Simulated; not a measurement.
# Ca7N2Bi3, PBE with spin-orbit coupling: a self-consistent calculation at fixed positions

Program: an electronic-structure code (development build), plane waves with its own PAW datasets. The cell is a known structure type with other elements put in, then strained and with its atoms displaced. It was generated, and needn't be a real material.

## Input

Lengths are in Å, energies in eV and positions fractional. Keys for the starting density, mixing and convergence are left out.

```yaml
crystal:
  lattice:
    - [4.928852, -0.068207, 0.088897]
    - [2.636755, -12.588698, 0.031238]
    - [-0.088534, -0.005207, -5.036809]
  atoms:
    - { symbol: Ca, position: [0.94233, 0.000858, 0.009336] }
    - { symbol: "N", position: [0.089809, 0.803461, 0.077735] }
    - { symbol: "N", position: [0.905806, 0.20751, 0.998737] }
    - { symbol: Ca, position: [0.409806, 0.210429, 0.979895] }
    - { symbol: Ca, position: [0.54729, 0.793483, 0.974948] }
    - { symbol: Ca, position: [0.218629, 0.605811, 0.983905] }
    - { symbol: Ca, position: [0.835877, 0.378814, 0.960104] }
    - { symbol: Bi, position: [0.282516, 0.426487, 0.51352] }
    - { symbol: Bi, position: [0.682629, 0.585012, 0.521343] }
    - { symbol: Bi, position: [0.445665, 0.009234, 0.49133] }
    - { symbol: Ca, position: [0.108576, 0.814534, 0.513943] }
    - { symbol: Ca, position: [0.920047, 0.168653, 0.52938] }
kpoints:
  mp_grid: { grid: [4, 2, 4], shift: [0.0, 0.5, 0.5] }
magnetization:
  noncollinear: true
  spin_orbit: true
scf:
  occupations: { method: fermi_dirac }
hamiltonian:
  pseudopotentials: { kind: paw_fr }
  xc: pbe
basis:
  ecutwfc: 420
```

## Result

- Free energy: -50809.9150 eV per cell, -4234.1596 eV per atom (its zero depends on the PAW datasets)
- Energy extrapolated to zero smearing: -50809.8340 eV per cell
- Valence electrons: 125
- k-points at the start of the run: 16
- Spin: spinor wavefunctions, with every site's spin moment under 0.01 μB

Electrons near each atom are the smooth valence density's integral over a sphere (radii in Å: Ca 1.40, N 1.02, Bi 1.40). The spheres may overlap, only waves up to 11 Å⁻¹ are summed, and the values aren't ionic charges.

| Atom | Electrons |
|---|---|
| Ca 1 | 8.48 |
| N 2 | 4.71 |
| N 3 | 4.74 |
| Ca 4 | 8.51 |
| Ca 5 | 8.53 |
| Ca 6 | 8.46 |
| Ca 7 | 8.62 |
| Bi 8 | 12.97 |
| Bi 9 | 12.97 |
| Bi 10 | 13.05 |
| Ca 11 | 8.59 |
| Ca 12 | 8.54 |

Long-wave Fourier components of the smooth valence density, as its integral over the cell times exp(-iG·r), in electrons:

| h k l | d, Å | Re | Im |
|---|---|---|---|
| 0 1 0 | 12.551 | 0.51 | -0.38 |
| 0 2 0 | 6.276 | 4.63 | -2.50 |
| 0 0 1 | 5.034 | -3.63 | 6.38 |
| 1 1 0 | 4.858 | 7.56 | -3.38 |
| 1 0 0 | 4.808 | 1.12 | -5.79 |
| 0 1 1 | 4.677 | 7.50 | -6.01 |
| 0 1 -1 | 4.668 | 1.72 | 2.82 |
| 1 2 0 | 4.297 | 1.32 | 2.59 |
| 1 -1 0 | 4.194 | -2.01 | 3.83 |
| 0 3 0 | 4.184 | -6.92 | -1.81 |
| 0 2 1 | 3.932 | -21.2 | 2.39 |
| 0 2 -1 | 3.921 | -23.6 | 3.83 |
| 1 3 0 | 3.565 | -16.2 | 1.34 |
| 1 1 -1 | 3.558 | 6.27 | 4.28 |

This state isn't known to be the ground state.
